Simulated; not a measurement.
# Cu2Cs2S4, PBE: a self-consistent calculation at fixed positions

Program: an electronic-structure code (development build), plane waves with its own PAW datasets. The cell is a known structure type with other elements put in, at an estimated volume. It was generated, and needn't be a real material.

## Input

Lengths are in Å, energies in eV and positions fractional. Keys for the starting density, mixing and convergence are left out.

```yaml
crystal:
  lattice:
    - [3.65609745, 5.90905595, 0.0]
    - [3.65609745, -5.90905595, 0.0]
    - [2.08875152, 0.0, -5.11834329]
  atoms:
    - { symbol: Cu, position: [0.0, 0.0, 0.75] }
    - { symbol: Cu, position: [0.0, 0.0, 0.25] }
    - { symbol: Cs, position: [0.354, 0.646, 0.75] }
    - { symbol: Cs, position: [0.646, 0.354, 0.25] }
    - { symbol: S, position: [0.299, 0.079, 0.93] }
    - { symbol: S, position: [0.921, 0.701, 0.57] }
    - { symbol: S, position: [0.701, 0.921, 0.07] }
    - { symbol: S, position: [0.079, 0.299, 0.43] }
kpoints:
  mp_grid: { grid: [3, 3, 4], shift: [0.0, 0.0, 0.5] }
magnetization:
  spin_polarized: false
scf:
  occupations: { method: gaussian, width: 0.051 }
  lower_state_search: "off"
hamiltonian:
  pseudopotentials: { kind: paw }
  xc: pbe
basis:
  ecutwfc: 420
```

## Result

- Free energy: -28203.3662 eV per cell, -3525.4208 eV per atom (its zero depends on the PAW datasets)
- Energy extrapolated to zero smearing: -28203.3603 eV per cell
- Valence electrons: 80
- k-points at the start of the run: 12
- Spin: not polarised

Electrons near each atom are the smooth valence density's integral over a sphere (radii in Å: Cu 1.40, Cs 1.40, S 1.32). The spheres may overlap, only waves up to 11 Å⁻¹ are summed, and the values aren't ionic charges.

| Atom | Electrons |
|---|---|
| Cu 1 | 18.78 |
| Cu 2 | 18.78 |
| Cs 3 | 6.68 |
| Cs 4 | 6.68 |
| S 5 | 5.23 |
| S 6 | 5.23 |
| S 7 | 5.23 |
| S 8 | 5.23 |

Long-wave Fourier components of the smooth valence density, as its integral over the cell times exp(-iG·r), in electrons:

| h k l | d, Å | Re | Im |
|---|---|---|---|
| 1 -1 0 | 5.909 | 35.3 | 0.00 |
| 0 1 0 | 5.875 | 32.7 | 0.00 |
| 1 0 0 | 5.875 | 32.7 | 0.00 |
| 0 1 1 | 4.696 | -1.14 | 0.00 |
| 1 0 1 | 4.696 | 1.14 | 0.00 |
| 1 -1 1 | 3.869 | -2.48 | 0.00 |
| 1 -1 -1 | 3.869 | 2.48 | 0.00 |
| 1 -2 0 | 3.405 | 35.0 | 0.00 |
| 2 -1 0 | 3.405 | 35.0 | 0.00 |
| 1 1 0 | 3.385 | 28.9 | 0.00 |
| 0 1 -1 | 3.353 | 13.8 | 0.00 |
| 1 0 -1 | 3.353 | -13.8 | 0.00 |
| 2 -1 1 | 3.122 | -4.20 | 0.00 |
| 1 -2 -1 | 3.122 | 4.20 | 0.00 |

This state isn't known to be the ground state.
